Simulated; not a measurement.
# Cl9Li2Tm4, a composed functional: a self-consistent calculation at fixed positions

Program: an electronic-structure code (development build), plane waves with its own PAW datasets. The cell is a crystal's, with a point defect. It was generated, and needn't be a real material.

## Input

Lengths are in Å, energies in eV and positions fractional. Keys for the starting density, mixing and convergence are left out.

```yaml
crystal:
  lattice:
    - [0.171513, 6.129781, 0.026851]
    - [7.58034, -2.8634, 0.140638]
    - [0.548794, -0.011172, -6.899065]
  atoms:
    - { symbol: Cl, position: [0.873652, 0.547983, 0.841741] }
    - { symbol: Cl, position: [0.709193, 0.563802, 0.310798] }
    - { symbol: Cl, position: [0.150974, 0.446144, 0.194641] }
    - { symbol: Cl, position: [0.507988, 0.824122, 0.921468] }
    - { symbol: Cl, position: [0.705021, 0.205359, 0.543461] }
    - { symbol: Cl, position: [0.472002, 0.173635, 0.084994] }
    - { symbol: Cl, position: [0.273252, 0.808686, 0.454475] }
    - { symbol: Cl, position: [0.036343, 0.985658, 0.775563] }
    - { symbol: Cl, position: [0.914542, 0.017696, 0.240713] }
    - { symbol: Li, position: [0.519698, 0.503638, 0.994258] }
    - { symbol: Li, position: [0.018, 0.494221, 0.500466] }
    - { symbol: Tm, position: [0.679917, 0.769781, 0.572073] }
    - { symbol: Tm, position: [0.877736, 0.191784, 0.919024] }
    - { symbol: Tm, position: [0.349283, 0.208521, 0.438578] }
    - { symbol: Tm, position: [0.1412, 0.819304, 0.050561] }
kpoints:
  mp_grid: { grid: [3, 3, 3], shift: [0.0, 0.5, 0.5] }
magnetization:
  spin_polarized: false
scf:
  occupations: { method: fermi_dirac }
  lower_state_search: standard
hamiltonian:
  pseudopotentials: { kind: paw }
  xc: { exchange: r2scan, correlation: pbesol }
basis:
  ecutwfc: 500
```

## Result

- Free energy: -61956.4832 eV per cell, -4130.4322 eV per atom (its zero depends on the PAW datasets)
- Energy extrapolated to zero smearing: -61955.9042 eV per cell
- Valence electrons: 161
- k-points at the start of the run: 14
- Spin: not polarised

Electrons near each atom are the smooth valence density's integral over a sphere (radii in Å: Cl 1.28, Li 1.40, Tm 1.40). The spheres may overlap, only waves up to 11 Å⁻¹ are summed, and the values aren't ionic charges.

| Atom | Electrons |
|---|---|
| Cl 1 | 6.33 |
| Cl 2 | 6.35 |
| Cl 3 | 6.31 |
| Cl 4 | 6.39 |
| Cl 5 | 6.43 |
| Cl 6 | 6.35 |
| Cl 7 | 6.31 |
| Cl 8 | 6.47 |
| Cl 9 | 6.35 |
| Li 10 | 2.69 |
| Li 11 | 2.74 |
| Tm 12 | 20.90 |
| Tm 13 | 20.97 |
| Tm 14 | 20.99 |
| Tm 15 | 21.02 |

Long-wave Fourier components of the smooth valence density, as its integral over the cell times exp(-iG·r), in electrons:

| h k l | d, Å | Re | Im |
|---|---|---|---|
| 0 1 0 | 7.645 | 23.8 | 1.85 |
| 0 0 1 | 6.909 | 3.33 | -1.70 |
| 1 0 0 | 5.795 | 9.47 | 5.99 |
| 1 -1 0 | 5.580 | 6.92 | -8.12 |
| 0 1 1 | 5.285 | 1.33 | 5.74 |
| 0 1 -1 | 4.981 | 11.9 | -3.73 |
| 1 0 1 | 4.475 | 7.97 | 0.51 |
| 1 0 -1 | 4.405 | 59.7 | -10.1 |
| 1 -1 -1 | 4.402 | -11.2 | 5.93 |
| 1 -1 1 | 4.282 | -49.2 | 3.13 |
| 1 1 0 | 4.027 | 3.07 | -5.57 |
| 0 2 0 | 3.823 | -46.3 | -5.27 |
| 1 -2 0 | 3.816 | -1.71 | -3.79 |
| 1 1 1 | 3.545 | 63.9 | -0.26 |

This state isn't known to be the ground state.
